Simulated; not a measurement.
# Se2Te2Tb2, PBE: a self-consistent calculation at fixed positions

Program: an electronic-structure code (development build), plane waves with its own PAW datasets. The cell is a known structure type with other elements put in, at an estimated volume. It was generated, and needn't be a real material.

## Input

Lengths are in Å, energies in eV and positions fractional. Keys for the starting density, mixing and convergence are left out.

```yaml
crystal:
  lattice:
    - [4.354645, 0.0, 0.0]
    - [0.0, 4.354645, 0.0]
    - [0.0, 0.0, 7.815777]
  atoms:
    - { symbol: Se, position: [0.25, 0.25, 0.6461] }
    - { symbol: Se, position: [0.75, 0.75, 0.3539] }
    - { symbol: Te, position: [0.75, 0.25, 0.0] }
    - { symbol: Te, position: [0.25, 0.75, 0.0] }
    - { symbol: Tb, position: [0.25, 0.25, 0.22887] }
    - { symbol: Tb, position: [0.75, 0.75, 0.77113] }
kpoints:
  mp_grid: { grid: [4, 4, 3], shift: [0.5, 0.5, 0.0] }
magnetization:
  spin_polarized: false
scf:
  occupations: { method: fermi_dirac }
  lower_state_search: "off"
hamiltonian:
  pseudopotentials: { kind: paw }
  xc: pbe
basis:
  ecutwfc: 420
```

## Result

- Free energy: -44780.1430 eV per cell, -7463.3572 eV per atom (its zero depends on the PAW datasets)
- Energy extrapolated to zero smearing: -44779.3940 eV per cell
- Valence electrons: 102
- k-points at the start of the run: 6
- Spin: not polarised

Electrons near each atom are the smooth valence density's integral over a sphere (radii in Å: Se 1.40, Te 1.40, Tb 1.40). The spheres may overlap, only waves up to 11 Å⁻¹ are summed, and the values aren't ionic charges.

| Atom | Electrons |
|---|---|
| Se 1 | 14.91 |
| Se 2 | 14.91 |
| Te 3 | 14.39 |
| Te 4 | 14.39 |
| Tb 5 | 17.05 |
| Tb 6 | 17.05 |

Long-wave Fourier components of the smooth valence density, as its integral over the cell times exp(-iG·r), in electrons:

| h k l | d, Å | Re | Im |
|---|---|---|---|
| 0 0 1 | 7.816 | 15.4 | 0.00 |
| 0 0 2 | 3.908 | -10.4 | 0.00 |
| 0 1 1 | 3.804 | -7.15 | 0.00 |
| 0 1 -1 | 3.804 | 7.15 | 0.00 |
| 1 0 1 | 3.804 | -7.15 | 0.00 |
| 1 0 -1 | 3.804 | 7.15 | 0.00 |
| 1 1 0 | 3.079 | -26.6 | 0.00 |
| 1 -1 0 | 3.079 | 26.6 | 0.00 |
| 0 1 2 | 2.909 | -26.8 | 0.00 |
| 0 1 -2 | 2.909 | 26.8 | 0.00 |
| 1 0 2 | 2.909 | -26.8 | 0.00 |
| 1 0 -2 | 2.909 | 26.8 | 0.00 |
| 1 1 1 | 2.865 | 27.8 | 0.00 |
| 1 1 -1 | 2.865 | 27.8 | 0.00 |

This state isn't known to be the ground state.
